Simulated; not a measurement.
# FSn3, PBE: a self-consistent calculation at fixed positions

Program: an electronic-structure code (development build), plane waves with its own PAW datasets. The cell is a known structure type with other elements put in, then strained and with its atoms displaced. It was generated, and needn't be a real material.

## Input

Lengths are in Å, energies in eV and positions fractional. Keys for the starting density, mixing and convergence are left out.

```yaml
crystal:
  lattice:
    - [4.527592, 0.020814, -0.019059]
    - [0.020814, 4.669307, -0.043914]
    - [-0.019059, -0.043914, 4.464193]
  atoms:
    - { symbol: F, position: [0.014913, 0.004238, 0.037101] }
    - { symbol: Sn, position: [0.981699, 0.462343, 0.485265] }
    - { symbol: Sn, position: [0.494437, 0.971584, 0.454436] }
    - { symbol: Sn, position: [0.502561, 0.4565, 0.013424] }
kpoints:
  mp_grid: { grid: [4, 4, 4], shift: [0.0, 0.0, 0.0] }
magnetization:
  spin_polarized: false
scf:
  occupations: { method: fermi_dirac }
  lower_state_search: "off"
hamiltonian:
  pseudopotentials: { kind: paw }
  xc: pbe
basis:
  ecutwfc: 420
```

## Result

- Free energy: -18879.9947 eV per cell, -4719.9987 eV per atom (its zero depends on the PAW datasets)
- Energy extrapolated to zero smearing: -18879.9594 eV per cell
- Valence electrons: 49
- k-points at the start of the run: 36
- Spin: not polarised

Electrons near each atom are the smooth valence density's integral over a sphere (radii in Å: F 0.96, Sn 1.40). The spheres may overlap, only waves up to 11 Å⁻¹ are summed, and the values aren't ionic charges.

| Atom | Electrons |
|---|---|
| F 1 | 6.60 |
| Sn 2 | 12.11 |
| Sn 3 | 12.09 |
| Sn 4 | 12.13 |

Long-wave Fourier components of the smooth valence density, as its integral over the cell times exp(-iG·r), in electrons:

| h k l | d, Å | Re | Im |
|---|---|---|---|
| 0 1 0 | 4.668 | -3.87 | -3.69 |
| 1 0 0 | 4.527 | -4.35 | 0.42 |
| 0 0 1 | 4.463 | -3.91 | -6.30 |
| 1 1 0 | 3.265 | -2.44 | -3.28 |
| 0 1 -1 | 3.258 | -2.45 | 0.32 |
| 1 -1 0 | 3.236 | -3.02 | -0.59 |
| 0 1 1 | 3.196 | -2.33 | -4.07 |
| 1 0 -1 | 3.192 | -3.04 | -2.12 |
| 1 0 1 | 3.165 | -3.19 | -0.02 |
| 1 1 -1 | 2.660 | 26.2 | 4.33 |
| 1 -1 1 | 2.629 | 25.8 | -3.32 |
| 1 1 1 | 2.611 | 24.5 | 5.95 |
| 1 -1 -1 | 2.611 | 25.4 | -5.11 |
| 0 2 0 | 2.334 | 21.5 | 8.14 |

This state isn't known to be the ground state.
